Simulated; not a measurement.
# Tm3SiMn3Ga2, a composed functional: a self-consistent calculation at fixed positions

Program: an electronic-structure code (development build), plane waves with its own PAW datasets. The cell is strained, with displaced atoms. It was generated, and needn't be a real material.

## Input

Lengths are in Å, energies in eV and positions fractional. Keys for the starting density, mixing and convergence are left out.

```yaml
crystal:
  lattice:
    - [3.491538, 5.92882, 0.17278]
    - [-3.551237, 5.963287, 0.249359]
    - [-0.04666, 0.148502, 4.192732]
  atoms:
    - { symbol: Tm, position: [0.614731, 0.416692, 0.464986] }
    - { symbol: Tm, position: [0.431578, 0.026192, 0.459413] }
    - { symbol: Tm, position: [0.984756, 0.57018, 0.458288] }
    - { symbol: Si, position: [0.009751, 0.978759, 0.447245] }
    - { symbol: Mn, position: [0.246842, 0.74629, 0.966757] }
    - { symbol: Mn, position: [0.773366, 0.998941, 0.894837] }
    - { symbol: Mn, position: [0.994645, 0.262645, 0.012803] }
    - { symbol: Ga, position: [0.360735, 0.324086, 0.033887] }
    - { symbol: Ga, position: [0.694882, 0.663717, 0.001272] }
kpoints:
  mp_grid: { grid: [3, 3, 4], shift: [0.5, 0.5, 0.5] }
magnetization:
  spin_polarized: false
scf:
  occupations: { method: fermi_dirac }
  lower_state_search: standard
hamiltonian:
  pseudopotentials: { kind: paw }
  xc: { exchange: r2scan, correlation: pbe }
basis:
  ecutwfc: 500
```

## Result

- Free energy: -58684.0465 eV per cell, -6520.4496 eV per atom (its zero depends on the PAW datasets)
- Energy extrapolated to zero smearing: -58683.4966 eV per cell
- Valence electrons: 144
- k-points at the start of the run: 18
- Spin: not polarised

Electrons near each atom are the smooth valence density's integral over a sphere (radii in Å: Tm 1.40, Si 1.40, Mn 1.40, Ga 1.40). The spheres may overlap, only waves up to 11 Å⁻¹ are summed, and the values aren't ionic charges.

| Atom | Electrons |
|---|---|
| Tm 1 | 20.93 |
| Tm 2 | 20.93 |
| Tm 3 | 20.96 |
| Si 4 | 3.36 |
| Mn 5 | 14.16 |
| Mn 6 | 14.37 |
| Mn 7 | 14.31 |
| Ga 8 | 12.29 |
| Ga 9 | 12.36 |

Long-wave Fourier components of the smooth valence density, as its integral over the cell times exp(-iG·r), in electrons:

| h k l | d, Å | Re | Im |
|---|---|---|---|
| 0 1 0 | 6.079 | -12.3 | -4.79 |
| 1 0 0 | 6.033 | -6.34 | 9.17 |
| 1 1 0 | 5.935 | -13.2 | -0.12 |
| 0 0 1 | 4.184 | -0.62 | -7.49 |
| 1 1 1 | 3.539 | 8.82 | 9.60 |
| 0 1 1 | 3.538 | 4.06 | 14.1 |
| 1 -1 0 | 3.521 | -13.5 | -16.5 |
| 1 0 1 | 3.467 | 7.78 | -2.29 |
| 1 2 0 | 3.462 | -10.4 | 3.14 |
| 2 1 0 | 3.436 | -3.73 | 3.22 |
| 1 0 -1 | 3.410 | 17.8 | -8.79 |
| 0 1 -1 | 3.362 | 15.4 | -6.91 |
| 1 1 -1 | 3.311 | 21.3 | -7.14 |
| 0 2 0 | 3.040 | 14.0 | -2.78 |

This state isn't known to be the ground state.
